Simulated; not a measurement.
# FeAs, LDA +U: a self-consistent calculation at fixed positions

Program: an electronic-structure code (development build), plane waves with its own PAW datasets. The cell is a known structure type with other elements put in, at an estimated volume. It was generated, and needn't be a real material.

## Input

Lengths are in Å, energies in eV and positions fractional. Keys for the starting density, mixing and convergence are left out.

```yaml
crystal:
  lattice:
    - [0.0, 2.60179907, 2.60179907]
    - [2.60179907, 0.0, 2.60179907]
    - [2.60179907, 2.60179907, 0.0]
  symmetry: { detect: false, time_reversal: true }
  atoms:
    - { symbol: Fe, position: [0.0, 0.0, 0.0], spin: 5.0 }
    - { symbol: As, position: [0.5, 0.5, 0.5] }
kpoints:
  mp_grid: { grid: [6, 6, 6], shift: [0.0, 0.0, 0.0] }
magnetization:
  spin_polarized: true
scf:
  occupations: { method: fermi_dirac, width: 0.098 }
  lower_state_search: "off"
hamiltonian:
  pseudopotentials: { kind: paw }
  xc: lda
  hubbard:
    projectors: all-electron-ortho-atomic
    sites: [{ l: d, u_eff: 5.15, site: 0 }]
basis:
  ecutwfc: 420
```

## Result

- Free energy: -9190.3319 eV per cell, -4595.1659 eV per atom (its zero depends on the PAW datasets)
- Energy extrapolated to zero smearing: -9190.3204 eV per cell
- Valence electrons: 31
- k-points at the start of the run: 112
- Spin: collinear
- Total spin moment of the cell: about 3.1 μB

Electrons near each atom are the smooth valence density's integral over a sphere (radii in Å: Fe 1.40, As 1.40). The spheres may overlap, only waves up to 11 Å⁻¹ are summed, and the values aren't ionic charges. The spin moments are the program's own, from other spheres that don't overlap.

| Atom | Electrons | Spin moment, μB |
|---|---|---|
| Fe 1 | 15.29 | 3.26 |
| As 2 | 14.13 | -0.20 |

Eigenvalues of the Hubbard occupation matrices (spin up; spin down):

- Fe 1 3d: 0.95 0.96 0.99 1.00 1.00; 0.04 0.04 0.22 0.28 0.98

Long-wave Fourier components of the smooth valence density, as its integral over the cell times exp(-iG·r), in electrons:

| h k l | d, Å | Re | Im |
|---|---|---|---|
| 0 0 1 | 3.004 | 1.23 | 0.00 |
| 0 1 0 | 3.004 | 1.23 | 0.00 |
| 1 0 0 | 3.004 | 1.31 | 0.00 |
| 1 1 1 | 3.004 | 1.31 | 0.00 |
| 0 1 1 | 2.602 | 19.4 | 0.00 |
| 1 0 1 | 2.602 | 19.5 | 0.00 |
| 1 1 0 | 2.602 | 19.5 | 0.00 |
| 0 1 -1 | 1.840 | 14.1 | 0.00 |
| 1 0 -1 | 1.840 | 14.3 | 0.00 |
| 1 1 2 | 1.840 | 14.2 | 0.00 |
| 1 2 1 | 1.840 | 14.2 | 0.00 |
| 1 -1 0 | 1.840 | 14.2 | 0.00 |
| 2 1 1 | 1.840 | 14.4 | 0.00 |
| 0 1 2 | 1.569 | 0.93 | 0.00 |

This state isn't known to be the ground state.
